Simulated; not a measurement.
# LaFeGe3, ωPBEh: a self-consistent calculation at fixed positions

Program: an electronic-structure code (development build), plane waves with its own PAW datasets. The cell matches entry 2204979 of the Crystallography Open Database, at 1.001 times its volume per atom.

## Input

Lengths are in Å, energies in eV and positions fractional. Keys for the starting density, mixing and convergence are left out.

```yaml
crystal:
  lattice:
    - [0.0, 4.366997, 0.0]
    - [4.366997, 0.0, 0.0]
    - [2.183499, 2.183499, -4.987439]
  atoms:
    - { symbol: La, position: [0.0, 0.0, 0.0] }
    - { symbol: Fe, position: [0.6636, 0.6636, 0.6728], spin: 4.0 }
    - { symbol: Ge, position: [0.43307, 0.43307, 0.13386] }
    - { symbol: Ge, position: [0.75686, 0.25686, 0.48628] }
    - { symbol: Ge, position: [0.25686, 0.75686, 0.48628] }
kpoints:
  mp_grid: { grid: [5, 5, 4], shift: [0, 0, 0] }
magnetization:
  spin_polarized: true
scf:
  occupations: { method: cold, width: 0.1231 }
hamiltonian:
  pseudopotentials: { kind: paw }
  xc: wpbeh
basis:
  ecutwfc: 420
```

## Result

- Free energy: -23618.8178 eV per cell, -4723.7636 eV per atom (its zero depends on the PAW datasets)
- Energy extrapolated to zero smearing: -23618.8174 eV per cell
- Valence electrons: 69
- k-points at the start of the run: 33
- Spin: collinear
- Total spin moment of the cell: about 1.3 μB

Electrons near each atom are the smooth valence density's integral over a sphere (radii in Å: La 1.40, Fe 1.40, Ge 1.40). The spheres may overlap, only waves up to 11 Å⁻¹ are summed, and the values aren't ionic charges. The spin moments are the program's own, from other spheres that don't overlap.

| Atom | Electrons | Spin moment, μB |
|---|---|---|
| La 1 | 8.24 | -0.13 |
| Fe 2 | 16.03 | 2.18 |
| Ge 3 | 13.03 | -0.10 |
| Ge 4 | 13.01 | -0.07 |
| Ge 5 | 13.01 | -0.07 |

Long-wave Fourier components of the smooth valence density, as its integral over the cell times exp(-iG·r), in electrons:

| h k l | d, Å | Re | Im |
|---|---|---|---|
| 0 0 1 | 4.987 | -15.1 | 1.41 |
| 0 1 0 | 4.000 | -11.1 | 6.76 |
| 0 1 1 | 4.000 | -11.1 | -6.76 |
| 1 0 0 | 4.000 | -11.1 | 6.76 |
| 1 0 1 | 4.000 | -11.1 | -6.76 |
| 1 1 1 | 3.088 | 5.94 | 0.00 |
| 1 -1 0 | 3.088 | 5.93 | 0.00 |
| 0 1 2 | 2.645 | 10.9 | 7.95 |
| 0 1 -1 | 2.645 | 10.9 | -7.95 |
| 1 0 2 | 2.645 | 10.9 | 7.95 |
| 1 0 -1 | 2.645 | 10.9 | -7.95 |
| 1 1 0 | 2.626 | 21.8 | -4.17 |
| 1 1 2 | 2.626 | 21.8 | 4.17 |
| 1 -1 1 | 2.626 | 21.8 | 4.17 |

This state isn't known to be the ground state.
